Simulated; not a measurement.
# C2H4Cl2F2, PBE: a self-consistent calculation at fixed positions

Program: an electronic-structure code (development build), plane waves with its own PAW datasets. The cell is strained, with displaced atoms. It was generated, and needn't be a real material.

## Input

Lengths are in Å, energies in eV and positions fractional. Keys for the starting density, mixing and convergence are left out.

```yaml
crystal:
  lattice:
    - [6.759478, -0.001122, -0.006766]
    - [-0.000688, 4.142871, -0.005464]
    - [-1.571406, -0.006022, 4.759347]
  atoms:
    - { symbol: C, position: [0.19535, 0.858865, 0.355396] }
    - { symbol: C, position: [0.813803, 0.355716, 0.65616] }
    - { symbol: H, position: [0.146561, 0.609203, 0.291444] }
    - { symbol: H, position: [0.847966, 0.107889, 0.697969] }
    - { symbol: H, position: [0.263626, 0.883366, 0.564366] }
    - { symbol: H, position: [0.730613, 0.39355, 0.428749] }
    - { symbol: Cl, position: [0.359147, 0.993258, 0.171785] }
    - { symbol: Cl, position: [0.634454, 0.496793, 0.82995] }
    - { symbol: F, position: [0.012636, 0.047944, 0.267154] }
    - { symbol: F, position: [0.987961, 0.550782, 0.741802] }
kpoints:
  mp_grid: { grid: [3, 4, 4], shift: [0.5, 0.5, 0.5] }
magnetization:
  spin_polarized: false
scf:
  occupations: { method: fermi_dirac }
  lower_state_search: "off"
hamiltonian:
  pseudopotentials: { kind: paw }
  xc: pbe
basis:
  ecutwfc: 420
```

## Result

- Free energy: -4341.3592 eV per cell, -434.1359 eV per atom (its zero depends on the PAW datasets)
- Energy extrapolated to zero smearing: -4341.3592 eV per cell
- Valence electrons: 40
- k-points at the start of the run: 24
- Spin: not polarised

Electrons near each atom are the smooth valence density's integral over a sphere (radii in Å: C 1.06, H 0.66, Cl 1.28, F 0.96). The spheres may overlap, only waves up to 11 Å⁻¹ are summed, and the values aren't ionic charges.

| Atom | Electrons |
|---|---|
| C 1 | 4.74 |
| C 2 | 4.70 |
| H 3 | 0.87 |
| H 4 | 0.92 |
| H 5 | 0.99 |
| H 6 | 0.86 |
| Cl 7 | 6.39 |
| Cl 8 | 6.33 |
| F 9 | 6.79 |
| F 10 | 6.81 |

Long-wave Fourier components of the smooth valence density, as its integral over the cell times exp(-iG·r), in electrons:

| h k l | d, Å | Re | Im |
|---|---|---|---|
| 1 0 0 | 6.417 | 8.78 | -0.23 |
| 0 0 1 | 4.758 | -1.54 | 0.06 |
| 1 0 -1 | 4.571 | 7.44 | 0.14 |
| 0 1 0 | 4.143 | 0.05 | 0.22 |
| 1 -1 0 | 3.482 | -5.17 | -10.1 |
| 1 1 0 | 3.479 | 5.41 | -10.2 |
| 1 0 1 | 3.351 | -14.8 | 0.20 |
| 2 0 0 | 3.208 | 4.53 | 0.03 |
| 2 0 -1 | 3.160 | 0.75 | -0.38 |
| 0 1 -1 | 3.128 | -0.70 | 17.8 |
| 0 1 1 | 3.120 | -0.20 | -17.7 |
| 1 1 -1 | 3.072 | -1.05 | 6.26 |
| 1 -1 -1 | 3.067 | 0.86 | 6.07 |
| 1 -1 1 | 2.608 | 3.96 | -6.54 |

This state isn't known to be the ground state.
